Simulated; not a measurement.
# B2Ru3Lu, HSE06: a self-consistent calculation at fixed positions

Program: an electronic-structure code (development build), plane waves with its own PAW datasets. The cell is a known structure type with other elements put in, at an estimated volume. It was generated, and needn't be a real material.

## Input

Lengths are in Å, energies in eV and positions fractional. Keys for the starting density, mixing and convergence are left out.

```yaml
crystal:
  lattice:
    - [5.424461, 0.0, 0.0]
    - [-2.71223, 4.697722, 0.0]
    - [0.0, 0.0, 3.046846]
  atoms:
    - { symbol: B, position: [0.3333, 0.6667, 0.0] }
    - { symbol: B, position: [0.6666, 0.3333, 0.0] }
    - { symbol: Ru, position: [0.5, 0.0, 0.5] }
    - { symbol: Ru, position: [0.5, 0.5, 0.5] }
    - { symbol: Ru, position: [0.0, 0.5, 0.5] }
    - { symbol: Lu, position: [0.0, 0.0, 0.0] }
kpoints:
  mp_grid: { grid: [2, 2, 4], shift: [0, 0, 0] }
magnetization:
  spin_polarized: false
scf:
  occupations: { method: fermi_dirac, width: 0.0492 }
hamiltonian:
  pseudopotentials: { kind: paw }
  xc: hse06
basis:
  ecutwfc: 420
```

## Result

The hybrid ran on the mesh above. Its free energy and density were then corrected to a 4×4×6 mesh, by adding the change that a PBE run showed between the two meshes.

- Free energy: -32688.6754 eV per cell, -5448.1126 eV per atom (its zero depends on the PAW datasets)
- Valence electrons: 79
- k-points at the start of the run: 9
- Spin: not polarised

Electrons near each atom are the smooth valence density's integral over a sphere (radii in Å: B 1.15, Ru 1.40, Lu 1.40). The spheres may overlap, only waves up to 11 Å⁻¹ are summed, and the values aren't ionic charges.

| Atom | Electrons |
|---|---|
| B 1 | 3.16 |
| B 2 | 3.16 |
| Ru 3 | 15.60 |
| Ru 4 | 15.60 |
| Ru 5 | 15.60 |
| Lu 6 | 22.86 |

Long-wave Fourier components of the smooth valence density, as its integral over the cell times exp(-iG·r), in electrons:

| h k l | d, Å | Re | Im |
|---|---|---|---|
| 0 1 0 | 4.698 | 5.84 | 0.00 |
| 1 0 0 | 4.698 | 5.84 | 0.00 |
| 1 -1 0 | 4.698 | 5.84 | 0.00 |
| 0 0 1 | 3.047 | -9.26 | 0.00 |
| 1 1 0 | 2.712 | 9.46 | 0.00 |
| 1 -2 0 | 2.712 | 9.46 | 0.00 |
| 2 -1 0 | 2.712 | 9.46 | 0.00 |
| 0 1 1 | 2.556 | 22.6 | 0.00 |
| 0 1 -1 | 2.556 | 22.6 | 0.00 |
| 1 0 1 | 2.556 | 22.6 | 0.00 |
| 1 0 -1 | 2.556 | 22.6 | 0.00 |
| 1 -1 1 | 2.556 | 22.6 | 0.00 |
| 1 -1 -1 | 2.556 | 22.6 | 0.00 |
| 0 2 0 | 2.349 | 35.5 | 0.00 |

This state isn't known to be the ground state.
